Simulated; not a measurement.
# Ca2In2Si2H2, LDA: a self-consistent calculation at fixed positions

Program: an electronic-structure code (development build), plane waves with its own PAW datasets. The cell is a known structure type with other elements put in, at an estimated volume. It was generated, and needn't be a real material.

## Input

Lengths are in Å, energies in eV and positions fractional. Keys for the starting density, mixing and convergence are left out.

```yaml
crystal:
  lattice:
    - [4.239309, 0.0, 0.0]
    - [0.0, 4.239309, 0.0]
    - [0.0, 0.0, 8.221779]
  atoms:
    - { symbol: Ca, position: [0.25, 0.25, 0.1507] }
    - { symbol: Ca, position: [0.75, 0.75, 0.8493] }
    - { symbol: In, position: [0.75, 0.25, 0.5] }
    - { symbol: In, position: [0.25, 0.75, 0.5] }
    - { symbol: Si, position: [0.25, 0.25, 0.6605] }
    - { symbol: Si, position: [0.75, 0.75, 0.3395] }
    - { symbol: H, position: [0.75, 0.25, 0.0] }
    - { symbol: H, position: [0.25, 0.75, 0.0] }
kpoints:
  mp_grid: { grid: [4, 4, 3], shift: [0.5, 0.5, 0.5] }
magnetization:
  spin_polarized: false
scf:
  occupations: { method: cold, width: 0.0191 }
  lower_state_search: "off"
hamiltonian:
  pseudopotentials: { kind: paw }
  xc: lda
basis:
  ecutwfc: 420
```

## Result

- Free energy: -15708.5978 eV per cell, -1963.5747 eV per atom (its zero depends on the PAW datasets)
- Energy extrapolated to zero smearing: -15708.5978 eV per cell
- Valence electrons: 56
- k-points at the start of the run: 6
- Spin: not polarised

Electrons near each atom are the smooth valence density's integral over a sphere (radii in Å: Ca 1.40, In 1.40, Si 1.40, H 0.66). The spheres may overlap, only waves up to 11 Å⁻¹ are summed, and the values aren't ionic charges.

| Atom | Electrons |
|---|---|
| Ca 1 | 8.37 |
| Ca 2 | 8.37 |
| In 3 | 11.97 |
| In 4 | 11.97 |
| Si 5 | 3.55 |
| Si 6 | 3.55 |
| H 7 | 0.60 |
| H 8 | 0.60 |

Long-wave Fourier components of the smooth valence density, as its integral over the cell times exp(-iG·r), in electrons:

| h k l | d, Å | Re | Im |
|---|---|---|---|
| 0 0 1 | 8.222 | -14.9 | 0.00 |
| 0 0 2 | 4.111 | 14.5 | 0.00 |
| 0 1 1 | 3.768 | -7.48 | 0.00 |
| 0 1 -1 | 3.768 | 7.48 | 0.00 |
| 1 0 1 | 3.768 | -7.48 | 0.00 |
| 1 0 -1 | 3.768 | 7.48 | 0.00 |
| 1 1 0 | 2.998 | 3.39 | 0.00 |
| 1 -1 0 | 2.998 | -3.39 | 0.00 |
| 0 1 2 | 2.951 | -12.4 | 0.00 |
| 0 1 -2 | 2.951 | 12.4 | 0.00 |
| 1 0 2 | 2.951 | -12.4 | 0.00 |
| 1 0 -2 | 2.951 | 12.4 | 0.00 |
| 1 1 1 | 2.816 | -18.1 | 0.00 |
| 1 1 -1 | 2.816 | -18.1 | 0.00 |

This state isn't known to be the ground state.
